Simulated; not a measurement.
# Ir4Lu4Si4, PBE: a self-consistent calculation at fixed positions

Program: an electronic-structure code (development build), plane waves with its own PAW datasets. The cell is a known structure type with other elements put in, then strained and with its atoms displaced. It was generated, and needn't be a real material.

## Input

Lengths are in Å, energies in eV and positions fractional. Keys for the starting density, mixing and convergence are left out.

```yaml
crystal:
  lattice:
    - [6.894752, -0.128238, 0.016939]
    - [-0.079461, 4.133474, 0.017905]
    - [0.018646, 0.031807, 7.430583]
  atoms:
    - { symbol: Ir, position: [0.152574, 0.209596, 0.568166] }
    - { symbol: Ir, position: [0.347194, 0.756973, 0.07107] }
    - { symbol: Ir, position: [0.658713, 0.238014, 0.938655] }
    - { symbol: Ir, position: [0.836553, 0.747926, 0.425232] }
    - { symbol: Lu, position: [0.486331, 0.251995, 0.291017] }
    - { symbol: Lu, position: [0.98027, 0.760032, 0.815083] }
    - { symbol: Lu, position: [0.997244, 0.22189, 0.183056] }
    - { symbol: Lu, position: [0.513676, 0.744669, 0.682781] }
    - { symbol: Si, position: [0.796914, 0.248502, 0.597706] }
    - { symbol: Si, position: [0.699476, 0.778076, 0.107197] }
    - { symbol: Si, position: [0.288686, 0.255265, 0.906187] }
    - { symbol: Si, position: [0.209643, 0.697705, 0.381491] }
kpoints:
  mp_grid: { grid: [3, 4, 3], shift: [0.5, 0.0, 0.5] }
magnetization:
  spin_polarized: false
scf:
  occupations: { method: fermi_dirac }
  lower_state_search: "off"
hamiltonian:
  pseudopotentials: { kind: paw }
  xc: pbe
basis:
  ecutwfc: 420
```

## Result

- Free energy: -109226.0034 eV per cell, -9102.1670 eV per atom (its zero depends on the PAW datasets)
- Energy extrapolated to zero smearing: -109225.9129 eV per cell
- Valence electrons: 184
- k-points at the start of the run: 19
- Spin: not polarised

Electrons near each atom are the smooth valence density's integral over a sphere (radii in Å: Ir 1.40, Lu 1.40, Si 1.40). The spheres may overlap, only waves up to 11 Å⁻¹ are summed, and the values aren't ionic charges.

| Atom | Electrons |
|---|---|
| Ir 1 | 16.05 |
| Ir 2 | 16.25 |
| Ir 3 | 16.19 |
| Ir 4 | 16.13 |
| Lu 5 | 23.08 |
| Lu 6 | 22.97 |
| Lu 7 | 23.03 |
| Lu 8 | 22.94 |
| Si 9 | 3.75 |
| Si 10 | 3.94 |
| Si 11 | 3.69 |
| Si 12 | 3.68 |

Long-wave Fourier components of the smooth valence density, as its integral over the cell times exp(-iG·r), in electrons:

| h k l | d, Å | Re | Im |
|---|---|---|---|
| 0 0 1 | 7.430 | 3.88 | -3.18 |
| 1 0 0 | 6.891 | -0.41 | 4.02 |
| 1 0 1 | 5.066 | -3.77 | 2.86 |
| 1 0 -1 | 5.040 | 6.11 | -1.10 |
| 0 1 0 | 4.131 | 8.09 | 0.50 |
| 0 0 2 | 3.715 | -22.9 | -5.59 |
| 0 1 1 | 3.624 | -45.0 | -4.08 |
| 1 -1 0 | 3.604 | 11.3 | -0.23 |
| 0 1 -1 | 3.597 | 48.0 | -2.62 |
| 1 1 0 | 3.486 | 0.77 | -2.04 |
| 2 0 0 | 3.446 | 50.1 | 4.80 |
| 1 0 2 | 3.277 | -19.3 | 4.21 |
| 1 0 -2 | 3.263 | 24.3 | -5.50 |
| 1 -1 -1 | 3.249 | -28.6 | -1.83 |

This state isn't known to be the ground state.
